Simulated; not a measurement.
# PdRb2Cl6Sb, PBE: a self-consistent calculation at fixed positions

Program: an electronic-structure code (development build), plane waves with its own PAW datasets. The cell is a crystal's, with a point defect. It was generated, and needn't be a real material.

## Input

Lengths are in Å, energies in eV and positions fractional. Keys for the starting density, mixing and convergence are left out.

```yaml
crystal:
  lattice:
    - [0.04642, 4.954879, 5.027399]
    - [5.138185, 0.009017, 5.064802]
    - [5.124529, 4.978627, 0.022673]
  atoms:
    - { symbol: Pd, position: [0.990788, 0.008604, 0.975862] }
    - { symbol: Rb, position: [0.300752, 0.222499, 0.257678] }
    - { symbol: Rb, position: [0.791396, 0.734238, 0.734373] }
    - { symbol: Cl, position: [0.730551, 0.247639, 0.312163] }
    - { symbol: Cl, position: [0.259827, 0.712039, 0.239624] }
    - { symbol: Cl, position: [0.164722, 0.776926, 0.821318] }
    - { symbol: Cl, position: [0.761686, 0.173635, 0.771205] }
    - { symbol: Cl, position: [0.266555, 0.17463, 0.784916] }
    - { symbol: Cl, position: [0.756185, 0.7961, 0.165739] }
    - { symbol: Sb, position: [0.52883, 0.420999, 0.49493] }
kpoints:
  mp_grid: { grid: [3, 3, 3], shift: [0.0, 0.5, 0.5] }
magnetization:
  spin_polarized: false
scf:
  occupations: { method: fermi_dirac, width: 0.0137 }
  lower_state_search: "off"
hamiltonian:
  pseudopotentials: { kind: paw }
  xc: pbe
total_charge: 1
basis:
  ecutwfc: 420
```

## Result

- Free energy: -26478.1757 eV per cell, -2647.8176 eV per atom (its zero depends on the PAW datasets)
- Energy extrapolated to zero smearing: -26478.1744 eV per cell
- Valence electrons: 92
- k-points at the start of the run: 14
- Spin: not polarised

Electrons near each atom are the smooth valence density's integral over a sphere (radii in Å: Pd 1.40, Rb 1.40, Cl 1.28, Sb 1.40). The spheres may overlap, only waves up to 11 Å⁻¹ are summed, and the values aren't ionic charges.

| Atom | Electrons |
|---|---|
| Pd 1 | 17.92 |
| Rb 2 | 7.43 |
| Rb 3 | 7.44 |
| Cl 4 | 6.87 |
| Cl 5 | 6.20 |
| Cl 6 | 6.54 |
| Cl 7 | 6.42 |
| Cl 8 | 6.32 |
| Cl 9 | 6.29 |
| Sb 10 | 13.80 |

Long-wave Fourier components of the smooth valence density, as its integral over the cell times exp(-iG·r), in electrons:

| h k l | d, Å | Re | Im |
|---|---|---|---|
| 1 1 1 | 5.842 | 3.21 | -1.63 |
| 0 1 0 | 5.828 | 11.9 | -5.58 |
| 0 0 1 | 5.808 | 7.73 | 2.57 |
| 1 0 0 | 5.772 | 4.91 | 3.84 |
| 0 1 1 | 5.108 | 24.3 | 16.9 |
| 1 1 0 | 5.035 | 24.1 | 11.4 |
| 1 0 1 | 4.962 | 23.7 | 5.74 |
| 1 2 1 | 3.607 | 20.6 | 13.8 |
| 1 1 2 | 3.571 | 23.5 | 12.0 |
| 1 0 -1 | 3.564 | 26.7 | -10.6 |
| 1 -1 0 | 3.548 | 22.2 | -9.89 |
| 0 1 -1 | 3.539 | 25.3 | 2.93 |
| 2 1 1 | 3.529 | 22.6 | -0.90 |
| 1 2 2 | 3.083 | 4.30 | -4.01 |

This state isn't known to be the ground state.
